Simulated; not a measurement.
# Pd6Zn2, LDA with spin-orbit coupling: a self-consistent calculation at fixed positions

Program: an electronic-structure code (development build), plane waves with its own PAW datasets. The cell is a known structure type with other elements put in, at an estimated volume. It was generated, and needn't be a real material.

## Input

Lengths are in Å, energies in eV and positions fractional. Keys for the starting density, mixing and convergence are left out.

```yaml
crystal:
  lattice:
    - [4.78549286, 0.0, 0.0]
    - [0.0, 4.78549286, 0.0]
    - [0.0, 0.0, 4.78549286]
  atoms:
    - { symbol: Pd, position: [0.25, 0.0, 0.5], spin: 1, spin_axis: [0.0, 0.0, 1.0] }
    - { symbol: Pd, position: [0.5, 0.75, 0.0], spin: 1, spin_axis: [0.0, 0.0, 1.0] }
    - { symbol: Pd, position: [0.75, 0.0, 0.5], spin: 1, spin_axis: [0.0, 0.0, 1.0] }
    - { symbol: Pd, position: [0.5, 0.25, 0.0], spin: 1, spin_axis: [0.0, 0.0, 1.0] }
    - { symbol: Pd, position: [0.0, 0.5, 0.75], spin: 1, spin_axis: [0.0, 0.0, 1.0] }
    - { symbol: Pd, position: [0.0, 0.5, 0.25], spin: 1, spin_axis: [0.0, 0.0, 1.0] }
    - { symbol: Zn, position: [0.0, 0.0, 0.0] }
    - { symbol: Zn, position: [0.5, 0.5, 0.5] }
kpoints:
  mp_grid: { grid: [4, 4, 4], shift: [0.0, 0.0, 0.0] }
magnetization:
  noncollinear: true
  spin_orbit: true
scf:
  occupations: { method: fermi_dirac, width: 0.0581 }
hamiltonian:
  pseudopotentials: { kind: paw_fr }
  xc: lda
basis:
  ecutwfc: 420
```

## Result

- Free energy: -47572.8796 eV per cell, -5946.6099 eV per atom (its zero depends on the PAW datasets)
- Energy extrapolated to zero smearing: -47572.8486 eV per cell
- Valence electrons: 132
- k-points at the start of the run: 18
- Spin: spinor wavefunctions, with every site's spin moment under 0.01 μB

Electrons near each atom are the smooth valence density's integral over a sphere (radii in Å: Pd 1.40, Zn 1.40). The spheres may overlap, only waves up to 11 Å⁻¹ are summed, and the values aren't ionic charges.

| Atom | Electrons |
|---|---|
| Pd 1 | 17.61 |
| Pd 2 | 17.61 |
| Pd 3 | 17.61 |
| Pd 4 | 17.61 |
| Pd 5 | 17.61 |
| Pd 6 | 17.61 |
| Zn 7 | 11.59 |
| Zn 8 | 11.59 |

Long-wave Fourier components of the smooth valence density, as its integral over the cell times exp(-iG·r), in electrons:

| h k l | d, Å | Re | Im |
|---|---|---|---|
| 0 1 1 | 3.384 | -7.45 | 0.00 |
| 0 1 -1 | 3.384 | -7.45 | 0.00 |
| 1 0 1 | 3.384 | -7.45 | 0.00 |
| 1 0 -1 | 3.384 | -7.45 | 0.00 |
| 1 1 0 | 3.384 | -7.45 | 0.00 |
| 1 -1 0 | 3.384 | -7.45 | 0.00 |
| 0 0 2 | 2.393 | 33.3 | 0.00 |
| 0 2 0 | 2.393 | 33.3 | 0.00 |
| 2 0 0 | 2.393 | 33.3 | 0.00 |
| 0 1 2 | 2.140 | 32.5 | 0.00 |
| 0 1 -2 | 2.140 | 32.5 | 0.00 |
| 0 2 1 | 2.140 | -32.5 | 0.00 |
| 0 2 -1 | 2.140 | -32.5 | 0.00 |
| 1 0 2 | 2.140 | -32.5 | 0.00 |

This state isn't known to be the ground state.
